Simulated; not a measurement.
# GaO4, r2SCAN: a self-consistent calculation at fixed positions

Program: an electronic-structure code (development build), plane waves with its own PAW datasets. The system is an isolated atom, molecule or cluster in a periodic box.

## Input

Lengths are in Å, energies in eV and positions fractional. Keys for the starting density, mixing and convergence are left out.

```yaml
crystal:
  lattice:
    - [12.309912, 0.0, 0.0]
    - [0.0, 12.309912, 0.0]
    - [0.0, 0.0, 12.309912]
  atoms:
    - { symbol: Ga, position: [0.5, 0.5, 0.5] }
    - { symbol: O, position: [0.57582748, 0.57582748, 0.57582748] }
    - { symbol: O, position: [0.57582748, 0.42417252, 0.42417252] }
    - { symbol: O, position: [0.42417252, 0.57582748, 0.42417252] }
    - { symbol: O, position: [0.42417252, 0.42417252, 0.57582748] }
kpoints:
  mp_grid: { grid: [1, 1, 1], shift: [0.0, 0.0, 0.0] }
magnetization:
  spin_polarized: true
scf:
  occupations: { method: fermi_dirac }
hamiltonian:
  pseudopotentials: { kind: paw }
  xc: r2scan
basis:
  ecutwfc: 500
```

## Result

- Free energy: -6047.8034 eV per cell, -1209.5607 eV per atom (its zero depends on the PAW datasets)
- Energy extrapolated to zero smearing: -6047.7304 eV per cell
- Valence electrons: 37
- k-points at the start of the run: 1 (the crystal's symmetry wasn't imposed)
- Spin: collinear
- Total spin moment of the cell: about 5.0 μB

Electrons near each atom are the smooth valence density's integral over a sphere (radii in Å: Ga 1.40, O 0.95). The spheres may overlap, only waves up to 11 Å⁻¹ are summed, and the values aren't ionic charges. The spin moments are the program's own, from other spheres that don't overlap.

| Atom | Electrons | Spin moment, μB |
|---|---|---|
| Ga 1 | 16.27 | 0.11 |
| O 2 | 5.49 | 0.93 |
| O 3 | 5.49 | 0.93 |
| O 4 | 5.49 | 0.93 |
| O 5 | 5.49 | 0.93 |

Long-wave Fourier components of the smooth valence density, as its integral over the cell times exp(-iG·r), in electrons:

| h k l | d, Å | Re | Im |
|---|---|---|---|
| 0 0 1 | 12.310 | -33.5 | 0.00 |
| 0 1 0 | 12.310 | -33.5 | 0.00 |
| 1 0 0 | 12.310 | -33.5 | 0.00 |
| 0 1 1 | 8.704 | 30.4 | 0.02 |
| 0 1 -1 | 8.704 | 30.4 | -0.02 |
| 1 0 1 | 8.704 | 30.4 | -0.02 |
| 1 0 -1 | 8.704 | 30.4 | 0.02 |
| 1 1 0 | 8.704 | 30.4 | 0.00 |
| 1 -1 0 | 8.704 | 30.4 | 0.00 |
| 1 1 1 | 7.107 | -27.7 | -2.27 |
| 1 1 -1 | 7.107 | -27.7 | 2.27 |
| 1 -1 1 | 7.107 | -27.7 | 2.27 |
| 1 -1 -1 | 7.107 | -27.7 | -2.27 |
| 0 0 2 | 6.155 | 24.3 | 0.00 |

This state isn't known to be the ground state.
